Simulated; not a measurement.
# B4Er2C4, PBE: a self-consistent calculation at fixed positions

Program: an electronic-structure code (development build), plane waves with its own PAW datasets. The cell is a slab in vacuum. It was generated, and needn't be a real material.

## Input

Lengths are in Å, energies in eV and positions fractional. Keys for the starting density, mixing and convergence are left out.

```yaml
crystal:
  lattice:
    - [5.266681, 0.0, 0.0]
    - [-0.005069, 6.305981, 0.0]
    - [0.0, 0.0, 10.467289]
  atoms:
    - { symbol: B, position: [0.861642, 0.131212, 0.235729] }
    - { symbol: B, position: [0.366455, 0.959821, 0.163149] }
    - { symbol: B, position: [0.129229, 0.63101, 0.023289] }
    - { symbol: B, position: [0.655352, 0.776461, 0.086948] }
    - { symbol: Er, position: [0.017827, 0.724572, 0.253315], spin: 3.0 }
    - { symbol: Er, position: [0.513681, 0.338879, 0.117181], spin: -3.0 }
    - { symbol: C, position: [0.657913, 0.985205, 0.174776] }
    - { symbol: C, position: [0.173332, 0.102132, 0.214708] }
    - { symbol: C, position: [0.341567, 0.749708, 0.06763] }
    - { symbol: C, position: [0.838523, 0.640906, 0.019213] }
kpoints:
  mp_grid: { grid: [4, 3, 1], shift: [0.5, 0.5, 0.0] }
magnetization:
  spin_polarized: true
scf:
  occupations: { method: gaussian, width: 0.1173 }
hamiltonian:
  pseudopotentials: { kind: paw }
  xc: pbe
basis:
  ecutwfc: 420
```

## Result

- Free energy: -25797.0087 eV per cell, -2579.7009 eV per atom (its zero depends on the PAW datasets)
- Energy extrapolated to zero smearing: -25796.9665 eV per cell
- Valence electrons: 72
- k-points at the start of the run: 6
- Spin: collinear
- Total spin moment of the cell: about 0.1 μB

Electrons near each atom are the smooth valence density's integral over a sphere (radii in Å: B 1.15, Er 1.40, C 1.06). The spheres may overlap, only waves up to 11 Å⁻¹ are summed, and the values aren't ionic charges. The spin moments are the program's own, from other spheres that don't overlap.

| Atom | Electrons | Spin moment, μB |
|---|---|---|
| B 1 | 3.08 | 0.01 |
| B 2 | 3.90 | 0.00 |
| B 3 | 3.52 | 0.00 |
| B 4 | 3.70 | 0.00 |
| Er 5 | 20.00 | 2.49 |
| Er 6 | 19.93 | -2.52 |
| C 7 | 4.28 | 0.01 |
| C 8 | 3.95 | 0.01 |
| C 9 | 4.21 | 0.00 |
| C 10 | 4.02 | 0.00 |

Long-wave Fourier components of the smooth valence density, as its integral over the cell times exp(-iG·r), in electrons:

| h k l | d, Å | Re | Im |
|---|---|---|---|
| 0 0 1 | 10.467 | 32.1 | -51.4 |
| 0 1 0 | 6.306 | -6.25 | 10.3 |
| 0 1 1 | 5.402 | 0.48 | -1.93 |
| 0 1 -1 | 5.402 | -15.1 | -2.98 |
| 1 0 0 | 5.267 | -0.02 | -0.18 |
| 0 0 2 | 5.234 | -16.6 | -30.7 |
| 1 0 1 | 4.705 | -15.1 | -3.51 |
| 1 0 -1 | 4.705 | -12.7 | 6.34 |
| 1 -1 0 | 4.044 | 0.54 | -29.2 |
| 1 1 0 | 4.041 | 5.91 | 26.9 |
| 0 1 2 | 4.027 | -17.7 | -4.72 |
| 0 1 -2 | 4.027 | 2.97 | -13.0 |
| 1 -1 1 | 3.772 | -20.0 | -10.1 |
| 1 -1 -1 | 3.772 | 25.7 | -10.4 |

This state isn't known to be the ground state. An open f shell has many self-consistent states, and a run often ends in a higher one.
